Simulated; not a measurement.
# Co2Ag2F10Ni, a composed functional: a self-consistent calculation at fixed positions

Program: an electronic-structure code (development build), plane waves with its own PAW datasets. The cell is a crystal's, with a point defect. It was generated, and needn't be a real material.

## Input

Lengths are in Å, energies in eV and positions fractional. Keys for the starting density, mixing and convergence are left out.

```yaml
crystal:
  lattice:
    - [3.773768, 3.949145, 0.001385]
    - [3.754306, -3.930586, 0.033977]
    - [3.37994, 0.037333, -6.92817]
  atoms:
    - { symbol: Co, position: [0.000956, 0.015433, 0.99222] }
    - { symbol: Co, position: [0.982331, 0.975967, 0.501924] }
    - { symbol: Ag, position: [0.488478, 0.509911, 0.997459] }
    - { symbol: Ag, position: [0.506961, 0.506104, 0.503893] }
    - { symbol: F, position: [0.937744, 0.043159, 0.750141] }
    - { symbol: F, position: [0.035612, 0.961752, 0.254453] }
    - { symbol: F, position: [0.313289, 0.296496, 0.370186] }
    - { symbol: F, position: [0.702551, 0.67023, 0.138754] }
    - { symbol: F, position: [0.70156, 0.705266, 0.621603] }
    - { symbol: F, position: [0.280862, 0.298971, 0.87251] }
    - { symbol: F, position: [0.20507, 0.740721, 0.550007] }
    - { symbol: F, position: [0.245077, 0.81029, 0.943839] }
    - { symbol: F, position: [0.775576, 0.270878, 0.459225] }
    - { symbol: F, position: [0.736331, 0.225472, 0.052138] }
    - { symbol: Ni, position: [0.415105, 0.92713, 0.164389] }
kpoints:
  mp_grid: { grid: [4, 4, 3], shift: [0.5, 0.5, 0.5] }
magnetization:
  spin_polarized: false
scf:
  occupations: { method: methfessel_paxton, width: 0.0271 }
  lower_state_search: "off"
hamiltonian:
  pseudopotentials: { kind: paw }
  xc:
    exchange: { pbe: { weight: 1.0, kappa: 0.907, mu: 0.1659 } }
    correlation: pbesol
basis:
  ecutwfc: 420
```

## Result

- Free energy: -39202.2905 eV per cell, -2613.4860 eV per atom (its zero depends on the PAW datasets)
- Energy extrapolated to zero smearing: -39202.2900 eV per cell
- Valence electrons: 160
- k-points at the start of the run: 24
- Spin: not polarised

Electrons near each atom are the smooth valence density's integral over a sphere (radii in Å: Co 1.39, Ag 1.40, F 0.96, Ni 1.38). The spheres may overlap, only waves up to 11 Å⁻¹ are summed, and the values aren't ionic charges.

| Atom | Electrons |
|---|---|
| Co 1 | 17.19 |
| Co 2 | 17.15 |
| Ag 3 | 17.99 |
| Ag 4 | 18.05 |
| F 5 | 6.64 |
| F 6 | 6.71 |
| F 7 | 6.62 |
| F 8 | 6.65 |
| F 9 | 6.68 |
| F 10 | 6.65 |
| F 11 | 6.69 |
| F 12 | 6.70 |
| F 13 | 6.67 |
| F 14 | 6.69 |
| Ni 15 | 17.11 |

Long-wave Fourier components of the smooth valence density, as its integral over the cell times exp(-iG·r), in electrons:

| h k l | d, Å | Re | Im |
|---|---|---|---|
| 0 0 1 | 6.944 | 7.66 | -12.7 |
| 1 0 0 | 5.142 | -9.20 | -5.82 |
| 0 1 0 | 5.138 | 17.4 | 8.35 |
| 1 0 1 | 5.012 | -11.5 | 4.59 |
| 0 1 1 | 4.970 | 12.2 | -11.1 |
| 1 -1 0 | 3.940 | 52.3 | -1.71 |
| 1 1 1 | 3.757 | -14.8 | -3.66 |
| 0 1 -1 | 3.609 | 8.48 | 8.50 |
| 1 0 -1 | 3.596 | -6.25 | -20.1 |
| 0 0 2 | 3.472 | 52.9 | -11.7 |
| 1 0 2 | 3.465 | 12.9 | 16.2 |
| 1 -1 1 | 3.439 | -15.1 | 14.7 |
| 0 1 2 | 3.439 | 9.94 | -9.74 |
| 1 -1 -1 | 3.414 | 0.27 | -9.81 |

This state isn't known to be the ground state.
